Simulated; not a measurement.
# IrO3K, r2SCAN +U with spin-orbit coupling: a self-consistent calculation at fixed positions

Program: an electronic-structure code (development build), plane waves with its own PAW datasets. The cell is a known structure type with other elements put in, at an estimated volume, with no exact symmetry. It was generated, and needn't be a real material.

## Input

Lengths are in Å, energies in eV and positions fractional. Keys for the starting density, mixing and convergence are left out.

```yaml
crystal:
  lattice:
    - [3.85540079, 0.0, 0.0]
    - [0.0, 3.85540079, 0.0]
    - [0.0, 0.0, 3.85540079]
  atoms:
    - { symbol: Ir, position: [0.012696046, 0.001205467, 0.02539145] }
    - { symbol: O, position: [0.50973568, 0.991497498, 0.007595531] }
    - { symbol: O, position: [0.995425085, 0.469843554, 0.997839217] }
    - { symbol: O, position: [0.007701159, 0.977507615, 0.500449501] }
    - { symbol: K, position: [0.54338957, 0.49070299, 0.472112207] }
kpoints:
  mp_grid: { grid: [5, 5, 5], shift: [0.0, 0.0, 0.0] }
magnetization:
  noncollinear: true
  spin_orbit: true
scf:
  occupations: { method: fermi_dirac, width: 0.0786 }
hamiltonian:
  pseudopotentials: { kind: paw_fr }
  xc: r2scan
  hubbard:
    projectors: all-electron-ortho-atomic
    sites: [{ species: Ir, l: d, u: 4.25, j: 0.39 }]
basis:
  ecutwfc: 500
```

## Result

- Free energy: -15165.4677 eV per cell, -3033.0935 eV per atom (its zero depends on the PAW datasets)
- Energy extrapolated to zero smearing: -15165.4437 eV per cell
- Valence electrons: 44
- k-points at the start of the run: 63
- Spin: spinor wavefunctions, with every site's spin moment under 0.01 μB

Electrons near each atom are the smooth valence density's integral over a sphere (radii in Å: Ir 1.40, O 0.95, K 1.40). The spheres may overlap, only waves up to 11 Å⁻¹ are summed, and the values aren't ionic charges.

| Atom | Electrons |
|---|---|
| Ir 1 | 16.95 |
| O 2 | 5.80 |
| O 3 | 5.83 |
| O 4 | 5.82 |
| K 5 | 7.99 |

Eigenvalues of the Hubbard occupation matrices (spin and orbital together):

- Ir 1 5d: 0.42 0.42 0.43 0.43 0.66 0.66 0.94 0.94 0.95 0.95

Long-wave Fourier components of the smooth valence density, as its integral over the cell times exp(-iG·r), in electrons:

| h k l | d, Å | Re | Im |
|---|---|---|---|
| 0 0 1 | 3.855 | 10.6 | -3.10 |
| 0 1 0 | 3.855 | 10.7 | -0.41 |
| 1 0 0 | 3.855 | 10.8 | 0.93 |
| 0 1 1 | 2.726 | 9.04 | -1.84 |
| 0 1 -1 | 2.726 | 9.13 | -0.12 |
| 1 0 1 | 2.726 | 8.92 | -1.70 |
| 1 0 -1 | 2.726 | 8.70 | -0.96 |
| 1 1 0 | 2.726 | 9.11 | -2.25 |
| 1 -1 0 | 2.726 | 8.91 | -1.76 |
| 1 1 1 | 2.226 | -7.20 | -2.51 |
| 1 1 -1 | 2.226 | -6.76 | 0.65 |
| 1 -1 1 | 2.226 | -7.09 | 0.70 |
| 1 -1 -1 | 2.226 | -6.57 | 3.83 |
| 0 0 2 | 1.928 | 16.2 | -0.95 |

A later search on this cell and these settings reached a state 29 meV per atom lower, so the state above isn't the ground state.
